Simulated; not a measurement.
# Si2Al2Sr3, a composed functional: a self-consistent calculation at fixed positions

Program: an electronic-structure code (development build), plane waves with its own PAW datasets. The cell is strained, with displaced atoms. It was generated, and needn't be a real material.

## Input

Lengths are in Å, energies in eV and positions fractional. Keys for the starting density, mixing and convergence are left out.

```yaml
crystal:
  lattice:
    - [0.01515, -0.021735, 4.866998]
    - [4.139532, -0.017957, 0.012779]
    - [2.020296, 9.541073, -2.469883]
  atoms:
    - { symbol: Si, position: [0.397457, 0.629216, 0.731524] }
    - { symbol: Si, position: [0.64784, 0.359683, 0.285115] }
    - { symbol: Al, position: [0.430651, 0.12259, 0.864443] }
    - { symbol: Al, position: [0.589722, 0.979581, 0.08691] }
    - { symbol: Sr, position: [0.006077, 0.546283, 0.015378] }
    - { symbol: Sr, position: [0.194371, 0.875838, 0.348524] }
    - { symbol: Sr, position: [0.853386, 0.178661, 0.63781] }
kpoints:
  mp_grid: { grid: [3, 4, 1], shift: [0, 0, 0] }
magnetization:
  spin_polarized: false
scf:
  occupations: { method: cold, width: 0.0321 }
hamiltonian:
  pseudopotentials: { kind: paw }
  xc:
    exchange: pbe
    correlation: pbe
    exx: [{ coeff: 0.219, omega: 0.475 }, { coeff: 0.055 }]
basis:
  ecutwfc: 420
```

## Result

The hybrid ran on the mesh above. Its free energy and density were then corrected to a 4×5×2 mesh, by adding the change that a PBE run showed between the two meshes.

- Free energy: -12988.3208 eV per cell, -1855.4744 eV per atom (its zero depends on the PAW datasets)
- Valence electrons: 44
- k-points at the start of the run: 7
- Spin: not polarised

Electrons near each atom are the smooth valence density's integral over a sphere (radii in Å: Si 1.40, Al 1.40, Sr 1.40). The spheres may overlap, only waves up to 11 Å⁻¹ are summed, and the values aren't ionic charges.

| Atom | Electrons |
|---|---|
| Si 1 | 3.32 |
| Si 2 | 3.11 |
| Al 3 | 2.48 |
| Al 4 | 2.24 |
| Sr 5 | 8.07 |
| Sr 6 | 8.03 |
| Sr 7 | 8.02 |

Long-wave Fourier components of the smooth valence density, as its integral over the cell times exp(-iG·r), in electrons:

| h k l | d, Å | Re | Im |
|---|---|---|---|
| 0 0 1 | 9.539 | 0.67 | -0.72 |
| 0 0 2 | 4.769 | -0.86 | -0.92 |
| 1 0 -1 | 4.726 | 6.28 | 0.32 |
| 1 0 0 | 4.706 | 7.08 | -0.57 |
| 0 1 0 | 4.053 | 0.49 | -0.28 |
| 0 1 1 | 4.038 | -2.43 | 1.46 |
| 1 0 -2 | 3.881 | -3.12 | 4.02 |
| 1 0 1 | 3.848 | -3.43 | -0.24 |
| 0 1 -1 | 3.483 | -12.3 | 3.24 |
| 0 1 2 | 3.455 | -10.8 | 3.13 |
| 0 0 3 | 3.179 | 14.7 | -0.69 |
| 1 1 0 | 3.163 | 5.92 | -1.23 |
| 1 -1 -1 | 3.144 | 6.18 | -2.32 |
| 1 0 -3 | 3.016 | 12.2 | -0.85 |

This state isn't known to be the ground state.
